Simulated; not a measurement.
# Ti2P2, PBEsol +U: a self-consistent calculation at fixed positions

Program: an electronic-structure code (development build), plane waves with its own PAW datasets. The cell is a known structure type with other elements put in, at an estimated volume. It was generated, and needn't be a real material.

## Input

Lengths are in Å, energies in eV and positions fractional. Keys for the starting density, mixing and convergence are left out.

```yaml
crystal:
  lattice:
    - [5.02386459, 2.5119323, 2.5119323]
    - [2.5119323, 5.02386459, 2.5119323]
    - [2.5119323, 2.5119323, 5.02386459]
  atoms:
    - { symbol: Ti, position: [0.0, 0.0, 0.0], spin: 1.0 }
    - { symbol: Ti, position: [0.5, 0.5, 0.5], spin: 1.0 }
    - { symbol: P, position: [0.25, 0.25, 0.25] }
    - { symbol: P, position: [0.75, 0.75, 0.75] }
kpoints:
  mp_grid: { grid: [6, 6, 6], shift: [0.5, 0.5, 0.5] }
magnetization:
  spin_polarized: true
scf:
  occupations: { method: fermi_dirac, width: 0.0146 }
hamiltonian:
  pseudopotentials: { kind: paw }
  xc: pbesol
  hubbard:
    projectors: all-electron-ortho-atomic
    sites: [{ species: Ti, l: d, u_eff: 2.5 }]
basis:
  ecutwfc: 420
```

## Result

- Free energy: -6427.3931 eV per cell, -1606.8483 eV per atom (its zero depends on the PAW datasets)
- Energy extrapolated to zero smearing: -6427.3922 eV per cell
- Valence electrons: 34
- k-points at the start of the run: 108 (the crystal's symmetry wasn't imposed)
- Spin: collinear
- Total spin moment of the cell: about -0.1 μB

Electrons near each atom are the smooth valence density's integral over a sphere (radii in Å: Ti 1.40, P 1.39). The spheres may overlap, only waves up to 11 Å⁻¹ are summed, and the values aren't ionic charges. The spin moments are the program's own, from other spheres that don't overlap.

| Atom | Electrons | Spin moment, μB |
|---|---|---|
| Ti 1 | 11.00 | -0.45 |
| Ti 2 | 11.00 | 0.36 |
| P 3 | 4.85 | 0.00 |
| P 4 | 4.85 | 0.00 |

Long-wave Fourier components of the smooth valence density, as the integral over the cell of the density times exp(-iG·r), in electrons:

| h k l | d, Å | Re | Im |
|---|---|---|---|
| 2 2 2 | 2.901 | 10.7 | 0.00 |
| 0 1 1 | 2.901 | 10.7 | 0.00 |
| 1 0 1 | 2.901 | 10.7 | 0.00 |
| 1 1 0 | 2.901 | 10.7 | 0.00 |
| 1 1 2 | 2.512 | 14.5 | 0.00 |
| 1 2 1 | 2.512 | 14.5 | 0.00 |
| 2 1 1 | 2.512 | 14.5 | 0.00 |
| 2 3 3 | 1.776 | 8.18 | 0.00 |
| 3 2 3 | 1.776 | 8.18 | 0.00 |
| 3 3 2 | 1.776 | 8.18 | 0.00 |
| 1 -1 0 | 1.776 | 8.18 | 0.00 |
| 0 1 -1 | 1.776 | 8.18 | 0.00 |
| 1 0 -1 | 1.776 | 8.18 | 0.00 |
| 3 4 3 | 1.515 | 6.55 | 0.00 |

This state isn't known to be the ground state.
